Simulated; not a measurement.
# Ba2Cr2S4, PBE +U: a self-consistent calculation at fixed positions

Program: an electronic-structure code (development build), plane waves with its own PAW datasets. The cell is a known structure type with other elements put in, at an estimated volume. It was generated, and needn't be a real material.

## Input

Lengths are in Å, energies in eV and positions fractional. Keys for the starting density, mixing and convergence are left out.

```yaml
crystal:
  lattice:
    - [3.193559, 3.218994, 0.0]
    - [3.193559, -3.218994, 0.0]
    - [0.0, 0.0, -8.865395]
  atoms:
    - { symbol: Ba, position: [0.25, 0.75, 0.8019], spin: 0.0 }
    - { symbol: Ba, position: [0.75, 0.25, 0.1981], spin: 0.0 }
    - { symbol: Cr, position: [0.25, 0.75, 0.4068], spin: 3.0 }
    - { symbol: Cr, position: [0.75, 0.25, 0.5932], spin: -3.0 }
    - { symbol: S, position: [0.25, 0.75, 0.1504], spin: 0.0 }
    - { symbol: S, position: [0.75, 0.25, 0.8496], spin: 0.0 }
    - { symbol: S, position: [0.75, 0.75, 0.5], spin: 0.0 }
    - { symbol: S, position: [0.25, 0.25, 0.5], spin: 0.0 }
kpoints:
  mp_grid: { grid: [4, 4, 2], shift: [0.5, 0.5, 0.5] }
magnetization:
  spin_polarized: true
scf:
  occupations: { method: cold, width: 0.2196 }
hamiltonian:
  pseudopotentials: { kind: paw }
  xc: pbe
  hubbard:
    projectors: all-electron-ortho-atomic
    sites:
      - { species: Cr, l: d, u_eff: 5.81 }
      - { species: S, l: p, u_eff: 0.0 }
    v: [{ species: [Cr, S], l: [d, p], v: 0.36, r_cut: 2.728 }]
basis:
  ecutwfc: 420
```

## Result

- Free energy: -22268.1987 eV per cell, -2783.5248 eV per atom (its zero depends on the PAW datasets)
- Energy extrapolated to zero smearing: -22268.1987 eV per cell
- Valence electrons: 72
- k-points at the start of the run: 6
- Spin: collinear
- Total spin moment of the cell: about 0.0 μB

Electrons near each atom are the smooth valence density's integral over a sphere (radii in Å: Ba 1.40, Cr 1.40, S 1.32). The spheres may overlap, only waves up to 11 Å⁻¹ are summed, and the values aren't ionic charges. The spin moments are the program's own, from other spheres that don't overlap.

| Atom | Electrons | Spin moment, μB |
|---|---|---|
| Ba 1 | 7.36 | 0.00 |
| Ba 2 | 7.36 | 0.00 |
| Cr 3 | 13.44 | 3.25 |
| Cr 4 | 13.44 | -3.25 |
| S 5 | 5.45 | 0.00 |
| S 6 | 5.45 | 0.00 |
| S 7 | 5.58 | 0.00 |
| S 8 | 5.58 | 0.00 |

Long-wave Fourier components of the smooth valence density, as its integral over the cell times exp(-iG·r), in electrons:

| h k l | d, Å | Re | Im |
|---|---|---|---|
| 0 0 1 | 8.865 | -20.9 | 0.00 |
| 0 0 2 | 4.433 | 5.32 | 0.00 |
| 0 1 1 | 4.037 | 8.62 | 0.00 |
| 0 1 -1 | 4.037 | -8.62 | 0.00 |
| 1 0 1 | 4.037 | -8.62 | 0.00 |
| 1 0 -1 | 4.037 | 8.62 | 0.00 |
| 1 -1 0 | 3.219 | -27.4 | 0.00 |
| 1 1 0 | 3.194 | 27.2 | 0.00 |
| 0 1 2 | 3.170 | -16.8 | 0.00 |
| 0 1 -2 | 3.170 | 16.8 | 0.00 |
| 1 0 2 | 3.170 | 16.8 | 0.00 |
| 1 0 -2 | 3.170 | -16.8 | 0.00 |
| 1 -1 1 | 3.026 | 4.85 | 0.00 |
| 1 -1 -1 | 3.026 | 4.85 | 0.00 |

This state isn't known to be the ground state.
